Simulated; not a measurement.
# Sr2Ni2O4, r2SCAN: a self-consistent calculation at fixed positions

Program: an electronic-structure code (development build), plane waves with its own PAW datasets. The cell matches entry 2002309 of the Crystallography Open Database, at 0.966 times its volume per atom.

## Input

Lengths are in Å, energies in eV and positions fractional. Keys for the starting density, mixing and convergence are left out.

```yaml
crystal:
  lattice:
    - [1.76976811, 8.0862736, 0.0]
    - [1.76976811, -8.0862736, 0.0]
    - [0.0, 0.0, -3.86966889]
  atoms:
    - { symbol: Sr, position: [0.331, 0.669, 0.75] }
    - { symbol: Sr, position: [0.669, 0.331, 0.25] }
    - { symbol: Ni, position: [0.061, 0.939, 0.75], spin: 2.0 }
    - { symbol: Ni, position: [0.939, 0.061, 0.25], spin: -2.0 }
    - { symbol: O, position: [0.945, 0.055, 0.75] }
    - { symbol: O, position: [0.055, 0.945, 0.25] }
    - { symbol: O, position: [0.181, 0.819, 0.75] }
    - { symbol: O, position: [0.819, 0.181, 0.25] }
kpoints:
  mp_grid: { grid: [5, 5, 5], shift: [0.5, 0.5, 0.5] }
magnetization:
  spin_polarized: true
scf:
  occupations: { method: fermi_dirac }
hamiltonian:
  pseudopotentials: { kind: paw }
  xc: r2scan
basis:
  ecutwfc: 500
```

## Result

- Free energy: -21080.9161 eV per cell, -2635.1145 eV per atom (its zero depends on the PAW datasets)
- Energy extrapolated to zero smearing: -21080.9047 eV per cell
- Valence electrons: 80
- k-points at the start of the run: 63 (the crystal's symmetry wasn't imposed)
- Spin: collinear, with every site's spin moment under 0.01 μB

Electrons near each atom are the smooth valence density's integral over a sphere (radii in Å: Sr 1.40, Ni 1.38, O 0.95). The spheres may overlap, only waves up to 11 Å⁻¹ are summed, and the values aren't ionic charges.

| Atom | Electrons |
|---|---|
| Sr 1 | 8.15 |
| Sr 2 | 8.15 |
| Ni 3 | 18.15 |
| Ni 4 | 18.15 |
| O 5 | 5.73 |
| O 6 | 5.73 |
| O 7 | 5.69 |
| O 8 | 5.69 |

Long-wave Fourier components of the smooth valence density, as its integral over the cell times exp(-iG·r), in electrons:

| h k l | d, Å | Re | Im |
|---|---|---|---|
| 1 -1 0 | 8.086 | 16.9 | 0.00 |
| 2 -2 0 | 4.043 | -4.24 | 0.00 |
| 1 -1 1 | 3.491 | 12.0 | 0.00 |
| 1 -1 -1 | 3.491 | -12.0 | 0.00 |
| 0 1 0 | 3.458 | 34.5 | 0.00 |
| 1 0 0 | 3.458 | 34.5 | 0.00 |
| 1 -2 0 | 2.959 | 15.8 | 0.00 |
| 2 -1 0 | 2.959 | 15.8 | 0.00 |
| 2 -2 1 | 2.796 | 16.7 | 0.00 |
| 2 -2 -1 | 2.796 | -16.7 | 0.00 |
| 3 -3 0 | 2.695 | -5.78 | 0.00 |
| 0 1 1 | 2.578 | -20.7 | 0.00 |
| 0 1 -1 | 2.578 | 20.7 | 0.00 |
| 1 0 1 | 2.578 | 20.7 | 0.00 |

This state isn't known to be the ground state.
